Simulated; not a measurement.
# Ru3Zr3Si3, r2SCAN: a self-consistent calculation at fixed positions

Program: an electronic-structure code (development build), plane waves with its own PAW datasets. The cell matches entry 1527597 of the Crystallography Open Database, at 1.025 times its volume per atom.

## Input

Lengths are in Å, energies in eV and positions fractional. Keys for the starting density, mixing and convergence are left out.

```yaml
crystal:
  lattice:
    - [3.369757, 5.836589, 0.0]
    - [-3.369757, 5.836589, 0.0]
    - [0.0, 0.0, 3.702306]
  atoms:
    - { symbol: Ru, position: [0.248, 0.752, 0.0] }
    - { symbol: Ru, position: [0.752, 0.0, 0.0] }
    - { symbol: Ru, position: [0.0, 0.248, 0.0] }
    - { symbol: Zr, position: [0.58, 0.42, 0.5] }
    - { symbol: Zr, position: [0.42, 0.0, 0.5] }
    - { symbol: Zr, position: [0.0, 0.58, 0.5] }
    - { symbol: Si, position: [0.0, 0.0, 0.5] }
    - { symbol: Si, position: [0.3333, 0.3334, 0.0] }
    - { symbol: Si, position: [0.6667, 0.6666, 0.0] }
kpoints:
  mp_grid: { grid: [3, 3, 5], shift: [0.0, 0.0, 0.0] }
magnetization:
  spin_polarized: false
scf:
  occupations: { method: fermi_dirac }
  lower_state_search: "off"
hamiltonian:
  pseudopotentials: { kind: paw }
  xc: r2scan
basis:
  ecutwfc: 500
```

## Result

- Free energy: -32183.2684 eV per cell, -3575.9187 eV per atom (its zero depends on the PAW datasets)
- Energy extrapolated to zero smearing: -32183.1890 eV per cell
- Valence electrons: 96
- k-points at the start of the run: 12
- Spin: not polarised

Electrons near each atom are the smooth valence density's integral over a sphere (radii in Å: Ru 1.40, Zr 1.40, Si 1.40). The spheres may overlap, only waves up to 11 Å⁻¹ are summed, and the values aren't ionic charges.

| Atom | Electrons |
|---|---|
| Ru 1 | 15.31 |
| Ru 2 | 15.31 |
| Ru 3 | 15.31 |
| Zr 4 | 10.06 |
| Zr 5 | 10.06 |
| Zr 6 | 10.06 |
| Si 7 | 3.91 |
| Si 8 | 3.80 |
| Si 9 | 3.80 |

Long-wave Fourier components of the smooth valence density, as its integral over the cell times exp(-iG·r), in electrons:

| h k l | d, Å | Re | Im |
|---|---|---|---|
| 0 1 0 | 5.837 | 6.92 | 0.00 |
| 1 0 0 | 5.837 | 6.92 | 0.00 |
| 1 1 0 | 5.837 | 6.92 | 0.00 |
| 0 0 1 | 3.702 | 14.0 | 0.00 |
| 1 -1 0 | 3.370 | -14.1 | 9.04 |
| 1 2 0 | 3.370 | -14.1 | 9.04 |
| 2 1 0 | 3.370 | -14.1 | -9.04 |
| 0 1 1 | 3.126 | 12.5 | 0.00 |
| 0 1 -1 | 3.126 | 12.5 | 0.00 |
| 1 0 1 | 3.126 | 12.5 | 0.00 |
| 1 0 -1 | 3.126 | 12.5 | 0.00 |
| 1 1 1 | 3.126 | 12.5 | 0.00 |
| 1 1 -1 | 3.126 | 12.5 | 0.00 |
| 0 2 0 | 2.918 | 2.25 | 0.00 |

This state isn't known to be the ground state.
